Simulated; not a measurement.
# Ca4Ge6Hg2, PBE: a self-consistent calculation at fixed positions

Program: an electronic-structure code (development build), plane waves with its own PAW datasets. The cell is a known structure type with other elements put in, then strained and with its atoms displaced. It was generated, and needn't be a real material.

## Input

Lengths are in Å, energies in eV and positions fractional. Keys for the starting density, mixing and convergence are left out.

```yaml
crystal:
  lattice:
    - [-4.268932, 7.783996, -0.190872]
    - [4.269276, -0.114475, 4.287736]
    - [4.349672, 7.830647, -0.267858]
  atoms:
    - { symbol: Ca, position: [0.242006, 0.497909, 0.751687] }
    - { symbol: Ca, position: [0.756215, 0.517448, 0.243032] }
    - { symbol: Ca, position: [0.239615, 0.486938, 0.260087] }
    - { symbol: Ca, position: [0.748266, 0.491659, 0.758873] }
    - { symbol: Ge, position: [0.814908, 0.973557, 0.345304] }
    - { symbol: Ge, position: [0.165851, 0.996599, 0.674827] }
    - { symbol: Ge, position: [0.689198, 0.018528, 0.154003] }
    - { symbol: Ge, position: [0.32249, 0.99607, 0.845159] }
    - { symbol: Ge, position: [0.164913, 0.018575, 0.159372] }
    - { symbol: Ge, position: [0.811033, 0.976849, 0.861357] }
    - { symbol: Hg, position: [0.663376, 0.003107, 0.668405] }
    - { symbol: Hg, position: [0.332268, 0.99988, 0.33658] }
kpoints:
  mp_grid: { grid: [3, 4, 3], shift: [0.5, 0.5, 0.5] }
magnetization:
  spin_polarized: false
scf:
  occupations: { method: fermi_dirac, width: 0.0444 }
  lower_state_search: "off"
hamiltonian:
  pseudopotentials: { kind: paw }
  xc: pbe
basis:
  ecutwfc: 420
```

## Result

- Free energy: -60668.6006 eV per cell, -5055.7167 eV per atom (its zero depends on the PAW datasets)
- Energy extrapolated to zero smearing: -60668.5816 eV per cell
- Valence electrons: 164
- k-points at the start of the run: 18
- Spin: not polarised

Electrons near each atom are the smooth valence density's integral over a sphere (radii in Å: Ca 1.40, Ge 1.40, Hg 1.40). The spheres may overlap, only waves up to 11 Å⁻¹ are summed, and the values aren't ionic charges.

| Atom | Electrons |
|---|---|
| Ca 1 | 8.41 |
| Ca 2 | 8.41 |
| Ca 3 | 8.39 |
| Ca 4 | 8.38 |
| Ge 5 | 13.02 |
| Ge 6 | 12.99 |
| Ge 7 | 13.06 |
| Ge 8 | 13.03 |
| Ge 9 | 13.00 |
| Ge 10 | 13.01 |
| Hg 11 | 18.79 |
| Hg 12 | 18.77 |

Long-wave Fourier components of the smooth valence density, as its integral over the cell times exp(-iG·r), in electrons:

| h k l | d, Å | Re | Im |
|---|---|---|---|
| 1 0 1 | 7.796 | -2.34 | 0.19 |
| 0 0 1 | 5.827 | -1.03 | 0.16 |
| 1 -1 0 | 5.708 | -2.87 | -0.08 |
| 1 0 0 | 5.630 | -4.29 | 1.66 |
| 0 1 1 | 5.572 | -3.34 | -1.06 |
| 0 1 0 | 4.320 | 70.9 | 0.84 |
| 1 -1 -1 | 4.309 | 8.39 | 3.38 |
| 1 0 2 | 4.074 | 8.25 | 1.49 |
| 2 -1 1 | 4.014 | 8.67 | -1.23 |
| 2 0 2 | 3.898 | -20.8 | 0.56 |
| 1 -1 1 | 3.880 | -1.28 | -3.12 |
| 2 0 1 | 3.876 | 8.10 | 1.28 |
| 1 1 2 | 3.874 | 8.99 | -2.25 |
| 0 1 2 | 3.787 | -18.6 | 1.54 |

This state isn't known to be the ground state.
